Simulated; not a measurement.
# Ge2Y2Al2, PBEsol with spin-orbit coupling: a self-consistent calculation at fixed positions

Program: an electronic-structure code (development build), plane waves with its own PAW datasets. The cell is a known structure type with other elements put in, at an estimated volume. It was generated, and needn't be a real material.

## Input

Lengths are in Å, energies in eV and positions fractional. Keys for the starting density, mixing and convergence are left out.

```yaml
crystal:
  lattice:
    - [4.191513, 0.0, 0.0]
    - [-2.095756, 3.629959, 0.0]
    - [0.0, 0.0, 7.376202]
  atoms:
    - { symbol: Ge, position: [0.3333, 0.6667, 0.775] }
    - { symbol: Ge, position: [0.6666, 0.3333, 0.275] }
    - { symbol: "Y", position: [0.0, 0.0, 0.0] }
    - { symbol: "Y", position: [0.0, 0.0, 0.5] }
    - { symbol: Al, position: [0.3333, 0.6667, 0.234] }
    - { symbol: Al, position: [0.6666, 0.3333, 0.734] }
kpoints:
  mp_grid: { grid: [5, 5, 3], shift: [0.0, 0.0, 0.5] }
magnetization:
  noncollinear: true
  spin_orbit: true
scf:
  occupations: { method: fermi_dirac }
hamiltonian:
  pseudopotentials: { kind: paw_fr }
  xc: pbesol
basis:
  ecutwfc: 420
```

## Result

- Free energy: -17151.2987 eV per cell, -2858.5498 eV per atom (its zero depends on the PAW datasets)
- Energy extrapolated to zero smearing: -17151.2735 eV per cell
- Valence electrons: 56
- k-points at the start of the run: 24
- Spin: spinor wavefunctions, with every site's spin moment under 0.01 μB

Electrons near each atom are the smooth valence density's integral over a sphere (radii in Å: Ge 1.40, Y 1.40, Al 1.40). The spheres may overlap, only waves up to 11 Å⁻¹ are summed, and the values aren't ionic charges.

| Atom | Electrons |
|---|---|
| Ge 1 | 13.32 |
| Ge 2 | 13.32 |
| Y 3 | 9.07 |
| Y 4 | 9.07 |
| Al 5 | 2.43 |
| Al 6 | 2.43 |

Long-wave Fourier components of the smooth valence density, as its integral over the cell times exp(-iG·r), in electrons:

| h k l | d, Å | Re | Im |
|---|---|---|---|
| 0 0 2 | 3.688 | -9.36 | 6.26 |
| 0 1 0 | 3.630 | 1.14 | 0.00 |
| 1 -1 0 | 3.630 | 1.13 | 0.00 |
| 1 0 0 | 3.630 | 1.13 | 0.00 |
| 0 1 1 | 3.257 | -16.2 | 2.86 |
| 0 1 -1 | 3.257 | 16.2 | 2.86 |
| 1 -1 1 | 3.257 | -16.2 | 2.86 |
| 1 -1 -1 | 3.257 | 16.1 | 2.87 |
| 1 0 1 | 3.257 | 16.2 | -2.86 |
| 1 0 -1 | 3.257 | -16.1 | -2.87 |
| 0 1 2 | 2.587 | 17.2 | -2.68 |
| 0 1 -2 | 2.587 | 17.2 | 2.68 |
| 1 -1 2 | 2.587 | 17.2 | -2.67 |
| 1 -1 -2 | 2.587 | 17.2 | 2.68 |

This state isn't known to be the ground state.
